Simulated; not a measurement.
# SbNaF6, PBE: a self-consistent calculation at fixed positions

Program: an electronic-structure code (development build), plane waves with its own PAW datasets. The cell is strained, with displaced atoms. It was generated, and needn't be a real material.

## Input

Lengths are in Å, energies in eV and positions fractional. Keys for the starting density, mixing and convergence are left out.

```yaml
crystal:
  lattice:
    - [0.037103, 4.130491, 4.059186]
    - [4.05662, 0.054792, 4.041496]
    - [4.104953, 4.161136, 0.006459]
  atoms:
    - { symbol: Sb, position: [0.994712, 0.994528, 0.001051] }
    - { symbol: Na, position: [0.499341, 0.507111, 0.509033] }
    - { symbol: F, position: [0.763498, 0.226783, 0.232356] }
    - { symbol: F, position: [0.228857, 0.773744, 0.220851] }
    - { symbol: F, position: [0.229717, 0.782047, 0.775937] }
    - { symbol: F, position: [0.777617, 0.22461, 0.772385] }
    - { symbol: F, position: [0.237237, 0.216934, 0.774242] }
    - { symbol: F, position: [0.774443, 0.765315, 0.232715] }
kpoints:
  mp_grid: { grid: [4, 4, 4], shift: [0.5, 0.5, 0.5] }
magnetization:
  spin_polarized: false
scf:
  occupations: { method: fermi_dirac, width: 0.0691 }
  lower_state_search: "off"
hamiltonian:
  pseudopotentials: { kind: paw }
  xc: pbe
basis:
  ecutwfc: 420
```

## Result

- Free energy: -12823.7842 eV per cell, -1602.9730 eV per atom (its zero depends on the PAW datasets)
- Energy extrapolated to zero smearing: -12823.7842 eV per cell
- Valence electrons: 66
- k-points at the start of the run: 32
- Spin: not polarised

Electrons near each atom are the smooth valence density's integral over a sphere (radii in Å: Sb 1.40, Na 1.40, F 0.96). The spheres may overlap, only waves up to 11 Å⁻¹ are summed, and the values aren't ionic charges.

| Atom | Electrons |
|---|---|
| Sb 1 | 14.99 |
| Na 2 | 8.46 |
| F 3 | 6.76 |
| F 4 | 6.77 |
| F 5 | 6.83 |
| F 6 | 6.79 |
| F 7 | 6.77 |
| F 8 | 6.81 |

Long-wave Fourier components of the smooth valence density, as its integral over the cell times exp(-iG·r), in electrons:

| h k l | d, Å | Re | Im |
|---|---|---|---|
| 1 1 1 | 4.743 | 10.1 | 1.27 |
| 0 0 1 | 4.734 | 9.12 | 0.31 |
| 1 0 0 | 4.687 | 8.38 | 0.24 |
| 0 1 0 | 4.660 | 9.68 | 0.75 |
| 1 0 1 | 4.118 | 30.8 | -0.91 |
| 0 1 1 | 4.062 | 30.7 | 0.93 |
| 1 1 0 | 4.047 | 30.5 | -0.10 |
| 1 1 2 | 2.922 | 5.35 | -0.51 |
| 2 1 1 | 2.895 | 4.97 | 0.62 |
| 0 1 -1 | 2.878 | 5.17 | -0.23 |
| 1 0 -1 | 2.871 | 4.80 | -0.05 |
| 1 2 1 | 2.863 | 5.32 | 0.05 |
| 1 -1 0 | 2.862 | 5.07 | -0.92 |
| 2 1 2 | 2.494 | 0.39 | 1.41 |

This state isn't known to be the ground state.
